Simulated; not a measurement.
# Sn8O15N, r2SCAN: a self-consistent calculation at fixed positions

Program: an electronic-structure code (development build), plane waves with its own PAW datasets. The cell is a crystal's, with a point defect. It was generated, and needn't be a real material.

## Input

Lengths are in Å, energies in eV and positions fractional. Keys for the starting density, mixing and convergence are left out.

```yaml
crystal:
  lattice:
    - [4.74243497, 4.74243497, 0.0]
    - [-4.74243497, 4.74243497, 0.0]
    - [0.0, 0.0, 6.26001416]
  atoms:
    - { symbol: Sn, position: [0.0, 0.0, 0.0] }
    - { symbol: Sn, position: [0.0, 0.0, 0.5] }
    - { symbol: Sn, position: [0.5, 0.5, 0.0] }
    - { symbol: Sn, position: [0.5, 0.5, 0.5] }
    - { symbol: Sn, position: [0.5, 0.0, 0.25] }
    - { symbol: Sn, position: [0.5, 0.0, 0.75] }
    - { symbol: Sn, position: [0.0, 0.5, 0.25] }
    - { symbol: Sn, position: [0.0, 0.5, 0.75] }
    - { symbol: O, position: [0.304, 0.0, 0.0] }
    - { symbol: O, position: [0.304, 0.0, 0.5] }
    - { symbol: O, position: [0.804, 0.5, 0.0] }
    - { symbol: O, position: [0.804, 0.5, 0.5] }
    - { symbol: O, position: [0.696, 0.0, 0.0] }
    - { symbol: O, position: [0.696, 0.0, 0.5] }
    - { symbol: O, position: [0.196, 0.5, 0.0] }
    - { symbol: O, position: [0.196, 0.5, 0.5] }
    - { symbol: O, position: [0.5, 0.696, 0.25] }
    - { symbol: O, position: [0.5, 0.696, 0.75] }
    - { symbol: O, position: [0.0, 0.196, 0.25] }
    - { symbol: O, position: [0.0, 0.196, 0.75] }
    - { symbol: O, position: [0.5, 0.304, 0.25] }
    - { symbol: O, position: [0.5, 0.304, 0.75] }
    - { symbol: O, position: [0.0, 0.804, 0.25] }
    - { symbol: "N", position: [0.0, 0.804, 0.75], spin: 1.0 }
kpoints:
  mp_grid: { grid: [3, 3, 3], shift: [0.5, 0.5, 0.0] }
magnetization:
  spin_polarized: true
scf:
  occupations: { method: fermi_dirac }
hamiltonian:
  pseudopotentials: { kind: paw }
  xc: r2scan
basis:
  ecutwfc: 500
```

## Result

- Free energy: -57223.4799 eV per cell, -2384.3117 eV per atom (its zero depends on the PAW datasets)
- Energy extrapolated to zero smearing: -57223.4798 eV per cell
- Valence electrons: 207
- k-points at the start of the run: 8
- Spin: collinear

Electrons near each atom are the smooth valence density's integral over a sphere (radii in Å: Sn 1.40, O 0.95, N 1.02). The spheres may overlap, only waves up to 11 Å⁻¹ are summed, and the values aren't ionic charges. The spin moments are the program's own, from other spheres that don't overlap.

| Atom | Electrons | Spin moment, μB |
|---|---|---|
| Sn 1 | 12.85 | 0.00 |
| Sn 2 | 12.85 | 0.00 |
| Sn 3 | 12.78 | 0.00 |
| Sn 4 | 12.78 | 0.00 |
| Sn 5 | 12.78 | 0.00 |
| Sn 6 | 12.78 | 0.00 |
| Sn 7 | 12.78 | 0.00 |
| Sn 8 | 12.85 | 0.00 |
| O 9 | 5.84 | 0.02 |
| O 10 | 5.84 | 0.02 |
| O 11 | 5.84 | 0.01 |
| O 12 | 5.84 | 0.01 |
| O 13 | 5.84 | 0.02 |
| O 14 | 5.84 | 0.02 |
| O 15 | 5.84 | 0.01 |
| O 16 | 5.84 | 0.01 |
| O 17 | 5.84 | 0.00 |
| O 18 | 5.84 | 0.01 |
| O 19 | 5.84 | 0.00 |
| O 20 | 5.84 | 0.00 |
| O 21 | 5.84 | 0.01 |
| O 22 | 5.84 | 0.00 |
| O 23 | 5.84 | -0.01 |
| N 24 | 4.91 | 0.69 |

Long-wave Fourier components of the smooth valence density, as its integral over the cell times exp(-iG·r), in electrons:

| h k l | d, Å | Re | Im |
|---|---|---|---|
| 0 1 0 | 6.707 | -0.36 | -1.01 |
| 1 0 0 | 6.707 | -1.01 | 0.00 |
| 0 0 1 | 6.260 | 0.00 | -1.09 |
| 1 1 0 | 4.742 | -0.35 | -1.00 |
| 1 -1 0 | 4.742 | -0.35 | 1.00 |
| 0 1 1 | 4.576 | 1.10 | -0.38 |
| 0 1 -1 | 4.576 | -1.10 | 0.38 |
| 1 0 1 | 4.576 | 0.00 | -1.08 |
| 1 0 -1 | 4.576 | 0.00 | 1.08 |
| 1 1 1 | 3.780 | 1.06 | -0.38 |
| 1 1 -1 | 3.780 | -1.06 | 0.38 |
| 1 -1 1 | 3.780 | -1.06 | -0.38 |
| 1 -1 -1 | 3.780 | 1.06 | 0.38 |
| 0 2 0 | 3.353 | 78.9 | -0.73 |

This state isn't known to be the ground state.
